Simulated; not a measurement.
# Fe2Ga6, PBE with spin-orbit coupling: a self-consistent calculation at fixed positions

Program: an electronic-structure code (development build), plane waves with its own PAW datasets. The cell is a known structure type with other elements put in, at an estimated volume. It was generated, and needn't be a real material.

## Input

Lengths are in Å, energies in eV and positions fractional. Keys for the starting density, mixing and convergence are left out.

```yaml
crystal:
  lattice:
    - [3.92233292, 3.92233292, 0.0]
    - [0.0, 3.92233292, 3.92233292]
    - [3.92233292, 0.0, 3.92233292]
  atoms:
    - { symbol: Fe, position: [0.0, 0.0, 0.0], spin: 4, spin_axis: [0.80221, 0.26241, -0.53628] }
    - { symbol: Fe, position: [0.5, 0.5, 0.5], spin: 4, spin_axis: [0.80221, 0.26241, -0.53628] }
    - { symbol: Ga, position: [0.0, 0.5, 0.0] }
    - { symbol: Ga, position: [0.5, 0.0, 0.5] }
    - { symbol: Ga, position: [0.0, 0.0, 0.5] }
    - { symbol: Ga, position: [0.5, 0.5, 0.0] }
    - { symbol: Ga, position: [0.0, 0.5, 0.5] }
    - { symbol: Ga, position: [0.5, 0.0, 0.0] }
kpoints:
  mp_grid: { grid: [4, 4, 4], shift: [0.0, 0.0, 0.0] }
magnetization:
  noncollinear: true
  spin_orbit: true
scf:
  occupations: { method: fermi_dirac, width: 0.0381 }
hamiltonian:
  pseudopotentials: { kind: paw_fr }
  xc: pbe
basis:
  ecutwfc: 420
```

## Result

- Free energy: -31658.9038 eV per cell, -3957.3630 eV per atom (its zero depends on the PAW datasets)
- Energy extrapolated to zero smearing: -31658.8907 eV per cell
- Valence electrons: 110
- k-points at the start of the run: 36
- Spin: spinor wavefunctions
- Total spin moment of the cell: about (4.8, 0.4, -0.8) μB

Electrons near each atom are the smooth valence density's integral over a sphere (radii in Å: Fe 1.40, Ga 1.40). The spheres may overlap, only waves up to 11 Å⁻¹ are summed, and the values aren't ionic charges. The spin moments are the program's own, under a smooth weight round each atom that overlaps its neighbours', so an atom can show some of a neighbour's spin and they needn't add up to the total.

| Atom | Electrons | Spin moment (x, y, z), μB |
|---|---|---|
| Fe 1 | 15.40 | 2.27, 0.19, -0.39 |
| Fe 2 | 15.40 | 2.27, 0.19, -0.39 |
| Ga 3 | 12.11 | 0.00, 0.00, 0.00 |
| Ga 4 | 12.11 | 0.00, 0.00, 0.00 |
| Ga 5 | 12.11 | 0.00, 0.00, 0.00 |
| Ga 6 | 12.11 | 0.00, 0.00, 0.00 |
| Ga 7 | 12.11 | 0.00, 0.00, 0.00 |
| Ga 8 | 12.11 | 0.00, 0.00, 0.00 |

Long-wave Fourier components of the smooth valence density, as the integral over the cell of the density times exp(-iG·r), in electrons:

| h k l | d, Å | Re | Im |
|---|---|---|---|
| 0 1 1 | 3.922 | 5.35 | 0.00 |
| 1 0 1 | 3.922 | 5.35 | 0.00 |
| 1 1 0 | 3.922 | 5.35 | 0.00 |
| 0 1 -1 | 2.773 | 4.43 | 0.00 |
| 1 0 -1 | 2.773 | 4.43 | 0.00 |
| 1 1 2 | 2.773 | 4.43 | 0.00 |
| 1 2 1 | 2.773 | 4.43 | 0.00 |
| 1 -1 0 | 2.773 | 4.43 | 0.00 |
| 2 1 1 | 2.773 | 4.43 | 0.00 |
| 0 0 2 | 2.265 | 64.3 | 0.00 |
| 0 2 0 | 2.265 | 64.3 | 0.00 |
| 2 0 0 | 2.265 | 64.3 | 0.00 |
| 2 2 2 | 2.265 | 64.3 | 0.00 |
| 0 2 2 | 1.961 | 57.3 | 0.00 |

This state isn't known to be the ground state.
